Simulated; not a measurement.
# Nb3Mn3Ge2, PBE: a self-consistent calculation at fixed positions

Program: an electronic-structure code (development build), plane waves with its own PAW datasets. The cell is a crystal's, with a point defect. It was generated, and needn't be a real material.

## Input

Lengths are in Å, energies in eV and positions fractional. Keys for the starting density, mixing and convergence are left out.

```yaml
crystal:
  lattice:
    - [6.381227, 0.136791, 0.040754]
    - [-3.072149, 5.585819, -0.159606]
    - [0.022627, -0.089258, 3.759094]
  atoms:
    - { symbol: Nb, position: [0.601051, 0.99341, 0.517826] }
    - { symbol: Nb, position: [0.52973, 0.489522, 0.531803] }
    - { symbol: Nb, position: [0.011166, 0.581458, 0.451251] }
    - { symbol: Mn, position: [0.295364, 0.030075, 0.96697] }
    - { symbol: Mn, position: [0.810605, 0.791673, 0.948652] }
    - { symbol: Mn, position: [0.972477, 0.25502, 0.011881] }
    - { symbol: Ge, position: [0.666414, 0.331248, 0.029029] }
    - { symbol: Ge, position: [0.022593, 0.987992, 0.522267] }
kpoints:
  mp_grid: { grid: [3, 3, 5], shift: [0.5, 0.0, 0.0] }
magnetization:
  spin_polarized: false
scf:
  occupations: { method: gaussian, width: 0.0113 }
  lower_state_search: "off"
hamiltonian:
  pseudopotentials: { kind: paw }
  xc: pbe
basis:
  ecutwfc: 420
```

## Result

- Free energy: -33939.2909 eV per cell, -4242.4114 eV per atom (its zero depends on the PAW datasets)
- Energy extrapolated to zero smearing: -33939.2905 eV per cell
- Valence electrons: 112
- k-points at the start of the run: 23
- Spin: not polarised

Electrons near each atom are the smooth valence density's integral over a sphere (radii in Å: Nb 1.40, Mn 1.40, Ge 1.40). The spheres may overlap, only waves up to 11 Å⁻¹ are summed, and the values aren't ionic charges.

| Atom | Electrons |
|---|---|
| Nb 1 | 11.24 |
| Nb 2 | 11.43 |
| Nb 3 | 11.34 |
| Mn 4 | 14.69 |
| Mn 5 | 15.09 |
| Mn 6 | 14.75 |
| Ge 7 | 13.91 |
| Ge 8 | 13.63 |

Long-wave Fourier components of the smooth valence density, as its integral over the cell times exp(-iG·r), in electrons:

| h k l | d, Å | Re | Im |
|---|---|---|---|
| 1 0 0 | 5.657 | 12.0 | 18.4 |
| 0 1 0 | 5.645 | 13.2 | -7.87 |
| 1 -1 0 | 5.453 | 7.46 | -15.6 |
| 0 0 1 | 3.756 | 9.90 | 4.97 |
| 1 1 0 | 3.304 | 3.11 | -7.36 |
| 0 1 -1 | 3.200 | 8.28 | -22.2 |
| 2 -1 0 | 3.188 | -0.86 | 13.5 |
| 1 -2 0 | 3.182 | 3.63 | -14.3 |
| 1 0 -1 | 3.146 | 2.45 | 8.02 |
| 1 -1 1 | 3.146 | -1.76 | 1.23 |
| 1 0 1 | 3.112 | 2.34 | 3.90 |
| 0 1 1 | 3.059 | -0.65 | -8.38 |
| 1 -1 -1 | 3.043 | -4.00 | -15.2 |
| 2 0 0 | 2.829 | 12.0 | -4.09 |

This state isn't known to be the ground state.
